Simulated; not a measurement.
# BiO8Cr2K, r2SCAN: a self-consistent calculation at fixed positions

Program: an electronic-structure code (development build), plane waves with its own PAW datasets. The cell is a known structure type with other elements put in, at an estimated volume. It was generated, and needn't be a real material.

## Input

Lengths are in Å, energies in eV and positions fractional. Keys for the starting density, mixing and convergence are left out.

```yaml
crystal:
  lattice:
    - [0.0, 5.277157, 0.0]
    - [5.277157, 0.0, 0.0]
    - [2.638578, 2.638578, -6.153668]
  atoms:
    - { symbol: Bi, position: [0.5, 0.5, 0.0] }
    - { symbol: O, position: [0.2014, 0.3248, 0.8494] }
    - { symbol: O, position: [0.6752, 0.0508, 0.1506] }
    - { symbol: O, position: [0.9492, 0.8258, 0.8494] }
    - { symbol: O, position: [0.1742, 0.7986, 0.1506] }
    - { symbol: Cr, position: [0.0, 0.0, 0.0] }
    - { symbol: O, position: [0.7886, 0.4021, 0.6616] }
    - { symbol: O, position: [0.5979, 0.4502, 0.3384] }
    - { symbol: O, position: [0.5498, 0.9363, 0.6616] }
    - { symbol: O, position: [0.0637, 0.2114, 0.3384] }
    - { symbol: K, position: [0.25, 0.75, 0.5] }
    - { symbol: Cr, position: [0.75, 0.25, 0.5] }
kpoints:
  mp_grid: { grid: [4, 4, 3], shift: [0.5, 0.5, 0.5] }
magnetization:
  spin_polarized: false
scf:
  occupations: { method: fermi_dirac }
  lower_state_search: "off"
hamiltonian:
  pseudopotentials: { kind: paw }
  xc: r2scan
basis:
  ecutwfc: 500
```

## Result

- Free energy: -25267.3004 eV per cell, -2105.6084 eV per atom (its zero depends on the PAW datasets)
- Energy extrapolated to zero smearing: -25267.3002 eV per cell
- Valence electrons: 100
- k-points at the start of the run: 24
- Spin: not polarised

Electrons near each atom are the smooth valence density's integral over a sphere (radii in Å: Bi 1.40, O 0.95, Cr 1.40, K 1.40). The spheres may overlap, only waves up to 11 Å⁻¹ are summed, and the values aren't ionic charges.

| Atom | Electrons |
|---|---|
| Bi 1 | 12.28 |
| O 2 | 5.60 |
| O 3 | 5.60 |
| O 4 | 5.60 |
| O 5 | 5.60 |
| Cr 6 | 15.38 |
| O 7 | 5.64 |
| O 8 | 5.64 |
| O 9 | 5.64 |
| O 10 | 5.64 |
| K 11 | 7.92 |
| Cr 12 | 15.91 |

Long-wave Fourier components of the smooth valence density, as its integral over the cell times exp(-iG·r), in electrons:

| h k l | d, Å | Re | Im |
|---|---|---|---|
| 0 0 1 | 6.154 | 5.85 | 0.00 |
| 0 1 0 | 4.850 | 3.96 | -9.02 |
| 1 0 0 | 4.850 | 3.96 | 9.02 |
| 0 1 1 | 4.850 | 3.96 | 9.02 |
| 1 0 1 | 4.850 | 3.96 | -9.02 |
| 1 1 1 | 3.732 | 1.78 | 0.00 |
| 1 -1 0 | 3.732 | 1.78 | 0.00 |
| 0 1 2 | 3.239 | 8.01 | -10.9 |
| 0 1 -1 | 3.239 | 8.01 | 10.9 |
| 1 0 2 | 3.239 | 8.01 | 10.9 |
| 1 0 -1 | 3.239 | 8.01 | -10.9 |
| 1 1 0 | 3.191 | 33.2 | 0.01 |
| 1 -1 1 | 3.191 | 33.2 | 0.01 |
| 1 -1 -1 | 3.191 | 33.2 | -0.01 |

This state isn't known to be the ground state.
